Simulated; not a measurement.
# Ge2Hf2Bi8, PBE: a self-consistent calculation at fixed positions

Program: an electronic-structure code (development build), plane waves with its own PAW datasets. The cell is a known structure type with other elements put in, then strained and with its atoms displaced. It was generated, and needn't be a real material.

## Input

Lengths are in Å, energies in eV and positions fractional. Keys for the starting density, mixing and convergence are left out.

```yaml
crystal:
  lattice:
    - [0.003641, 6.411451, -0.01129]
    - [6.35692, 0.003641, 0.022588]
    - [3.155897, 3.219733, -6.927606]
  atoms:
    - { symbol: Ge, position: [0.999094, 0.007546, 0.995805] }
    - { symbol: Ge, position: [0.757044, 0.25111, 0.49684] }
    - { symbol: Hf, position: [0.50389, 0.504282, 0.997475] }
    - { symbol: Hf, position: [0.244304, 0.745648, 0.501189] }
    - { symbol: Bi, position: [0.265491, 0.3599, 0.827971] }
    - { symbol: Bi, position: [0.099744, 0.167103, 0.338143] }
    - { symbol: Bi, position: [0.89492, 0.803233, 0.845032] }
    - { symbol: Bi, position: [0.558205, 0.498195, 0.343474] }
    - { symbol: Bi, position: [0.49332, 0.910572, 0.669557] }
    - { symbol: Bi, position: [0.652088, 0.092662, 0.16597] }
    - { symbol: Bi, position: [0.85307, 0.430954, 0.662342] }
    - { symbol: Bi, position: [0.186897, 0.731885, 0.168993] }
kpoints:
  mp_grid: { grid: [3, 3, 3], shift: [0.0, 0.0, 0.0] }
magnetization:
  spin_polarized: false
scf:
  occupations: { method: fermi_dirac }
  lower_state_search: "off"
hamiltonian:
  pseudopotentials: { kind: paw }
  xc: pbe
basis:
  ecutwfc: 420
```

## Result

- Free energy: -139192.5791 eV per cell, -11599.3816 eV per atom (its zero depends on the PAW datasets)
- Energy extrapolated to zero smearing: -139192.4576 eV per cell
- Valence electrons: 200
- k-points at the start of the run: 14
- Spin: not polarised

Electrons near each atom are the smooth valence density's integral over a sphere (radii in Å: Ge 1.40, Hf 1.40, Bi 1.40). The spheres may overlap, only waves up to 11 Å⁻¹ are summed, and the values aren't ionic charges.

| Atom | Electrons |
|---|---|
| Ge 1 | 13.84 |
| Ge 2 | 14.12 |
| Hf 3 | 24.29 |
| Hf 4 | 24.23 |
| Bi 5 | 13.14 |
| Bi 6 | 13.19 |
| Bi 7 | 13.17 |
| Bi 8 | 13.15 |
| Bi 9 | 13.13 |
| Bi 10 | 13.15 |
| Bi 11 | 13.18 |
| Bi 12 | 13.11 |

Long-wave Fourier components of the smooth valence density, as its integral over the cell times exp(-iG·r), in electrons:

| h k l | d, Å | Re | Im |
|---|---|---|---|
| 0 0 1 | 6.933 | -0.83 | 0.86 |
| 1 0 1 | 5.827 | -11.8 | 11.3 |
| 1 0 0 | 5.812 | -9.42 | -9.45 |
| 0 1 0 | 5.794 | -13.1 | 8.75 |
| 0 1 1 | 5.763 | -9.71 | -7.32 |
| 1 1 1 | 4.517 | 0.24 | -2.90 |
| 1 -1 0 | 4.511 | -1.46 | 2.78 |
| 1 -1 1 | 3.794 | 60.0 | 1.10 |
| 1 1 0 | 3.789 | 57.6 | 1.75 |
| 1 1 2 | 3.780 | 61.0 | -0.52 |
| 1 -1 -1 | 3.768 | 59.1 | -0.36 |
| 1 0 2 | 3.756 | 2.66 | 3.15 |
| 0 1 -1 | 3.751 | 3.35 | 4.08 |
| 1 0 -1 | 3.743 | 0.41 | 0.75 |

This state isn't known to be the ground state.
